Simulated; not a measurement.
# MnCl4Tl2, a composed functional: a self-consistent calculation at fixed positions

Program: an electronic-structure code (development build), plane waves with its own PAW datasets. The cell is a known structure type with other elements put in, at an estimated volume. It was generated, and needn't be a real material.

## Input

Lengths are in Å, energies in eV and positions fractional. Keys for the starting density, mixing and convergence are left out.

```yaml
crystal:
  lattice:
    - [7.23857356, 0.0, 0.0]
    - [0.0, 7.23857356, 0.0]
    - [0.0, 0.0, 4.32717806]
  atoms:
    - { symbol: Mn, position: [0.0, 0.0, 0.0] }
    - { symbol: Cl, position: [0.2278, 0.2278, 0.0] }
    - { symbol: Cl, position: [0.7722, 0.2278, 0.0] }
    - { symbol: Cl, position: [0.7722, 0.7722, 0.0] }
    - { symbol: Cl, position: [0.2278, 0.7722, 0.0] }
    - { symbol: Tl, position: [0.0, 0.5, 0.5] }
    - { symbol: Tl, position: [0.5, 0.0, 0.5] }
kpoints:
  mp_grid: { grid: [3, 3, 4], shift: [0.5, 0.5, 0.5] }
magnetization:
  spin_polarized: false
scf:
  occupations: { method: methfessel_paxton, width: 0.0557 }
  lower_state_search: "off"
hamiltonian:
  pseudopotentials: { kind: paw }
  xc: { exchange: { b88: 0.38, rpbe: 0.62 }, correlation: pbe }
basis:
  ecutwfc: 420
```

## Result

- Free energy: -31181.1687 eV per cell, -4454.4527 eV per atom (its zero depends on the PAW datasets)
- Energy extrapolated to zero smearing: -31181.1644 eV per cell
- Valence electrons: 69
- k-points at the start of the run: 6
- Spin: not polarised

Electrons near each atom are the smooth valence density's integral over a sphere (radii in Å: Mn 1.40, Cl 1.28, Tl 1.40). The spheres may overlap, only waves up to 11 Å⁻¹ are summed, and the values aren't ionic charges.

| Atom | Electrons |
|---|---|
| Mn 1 | 14.31 |
| Cl 2 | 6.21 |
| Cl 3 | 6.21 |
| Cl 4 | 6.21 |
| Cl 5 | 6.21 |
| Tl 6 | 11.11 |
| Tl 7 | 11.11 |

Long-wave Fourier components of the smooth valence density, as its integral over the cell times exp(-iG·r), in electrons:

| h k l | d, Å | Re | Im |
|---|---|---|---|
| 0 1 0 | 7.239 | 17.3 | 0.00 |
| 1 0 0 | 7.239 | 17.3 | 0.00 |
| 1 1 0 | 5.118 | -6.87 | 0.00 |
| 1 -1 0 | 5.118 | -6.87 | 0.00 |
| 0 0 1 | 4.327 | 14.2 | 0.00 |
| 0 1 1 | 3.714 | 14.0 | 0.00 |
| 0 1 -1 | 3.714 | 14.0 | 0.00 |
| 1 0 1 | 3.714 | 14.0 | 0.00 |
| 1 0 -1 | 3.714 | 14.0 | 0.00 |
| 0 2 0 | 3.619 | 10.9 | 0.00 |
| 2 0 0 | 3.619 | 10.9 | 0.00 |
| 1 1 1 | 3.304 | 26.4 | 0.00 |
| 1 1 -1 | 3.304 | 26.4 | 0.00 |
| 1 -1 1 | 3.304 | 26.4 | 0.00 |

This state isn't known to be the ground state.
